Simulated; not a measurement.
# CrO3Ba, r2SCAN: a self-consistent calculation at fixed positions

Program: an electronic-structure code (development build), plane waves with its own PAW datasets. The cell is a known structure type with other elements put in, at an estimated volume. It was generated, and needn't be a real material.

## Input

Lengths are in Å, energies in eV and positions fractional. Keys for the starting density, mixing and convergence are left out.

```yaml
crystal:
  lattice:
    - [4.03657446, 0.0, 0.0]
    - [0.0, 4.03657446, 0.0]
    - [0.0, 0.0, 4.03657446]
  atoms:
    - { symbol: Cr, position: [0.5, 0.5, 0.5] }
    - { symbol: O, position: [0.5, 0.5, 0.0] }
    - { symbol: O, position: [0.0, 0.5, 0.5] }
    - { symbol: O, position: [0.5, 0.0, 0.5] }
    - { symbol: Ba, position: [0.0, 0.0, 0.0] }
kpoints:
  mp_grid: { grid: [5, 5, 5], shift: [0.0, 0.0, 0.0] }
magnetization:
  spin_polarized: false
scf:
  occupations: { method: gaussian, width: 0.0114 }
  lower_state_search: "off"
hamiltonian:
  pseudopotentials: { kind: paw }
  xc: r2scan
basis:
  ecutwfc: 500
```

## Result

- Free energy: -11056.8427 eV per cell, -2211.3685 eV per atom (its zero depends on the PAW datasets)
- Energy extrapolated to zero smearing: -11056.8421 eV per cell
- Valence electrons: 42
- k-points at the start of the run: 10
- Spin: not polarised

Electrons near each atom are the smooth valence density's integral over a sphere (radii in Å: Cr 1.40, O 0.95, Ba 1.40). The spheres may overlap, only waves up to 11 Å⁻¹ are summed, and the values aren't ionic charges.

| Atom | Electrons |
|---|---|
| Cr 1 | 13.74 |
| O 2 | 5.65 |
| O 3 | 5.65 |
| O 4 | 5.65 |
| Ba 5 | 7.40 |

Long-wave Fourier components of the smooth valence density, as the integral over the cell of the density times exp(-iG·r), in electrons:

| h k l | d, Å | Re | Im |
|---|---|---|---|
| 0 0 1 | 4.037 | -10.6 | 0.00 |
| 0 1 0 | 4.037 | -10.6 | 0.00 |
| 1 0 0 | 4.037 | -10.6 | 0.00 |
| 0 1 1 | 2.854 | 7.62 | 0.00 |
| 0 1 -1 | 2.854 | 7.62 | 0.00 |
| 1 0 1 | 2.854 | 7.62 | 0.00 |
| 1 0 -1 | 2.854 | 7.62 | 0.00 |
| 1 1 0 | 2.854 | 7.62 | 0.00 |
| 1 -1 0 | 2.854 | 7.62 | 0.00 |
| 1 1 1 | 2.330 | 5.18 | 0.00 |
| 1 1 -1 | 2.330 | 5.18 | 0.00 |
| 1 -1 1 | 2.330 | 5.18 | 0.00 |
| 1 -1 -1 | 2.330 | 5.18 | 0.00 |
| 0 0 2 | 2.018 | 16.7 | 0.00 |

This state isn't known to be the ground state. Spin polarisation was switched off, and a magnetic state may lie much lower.
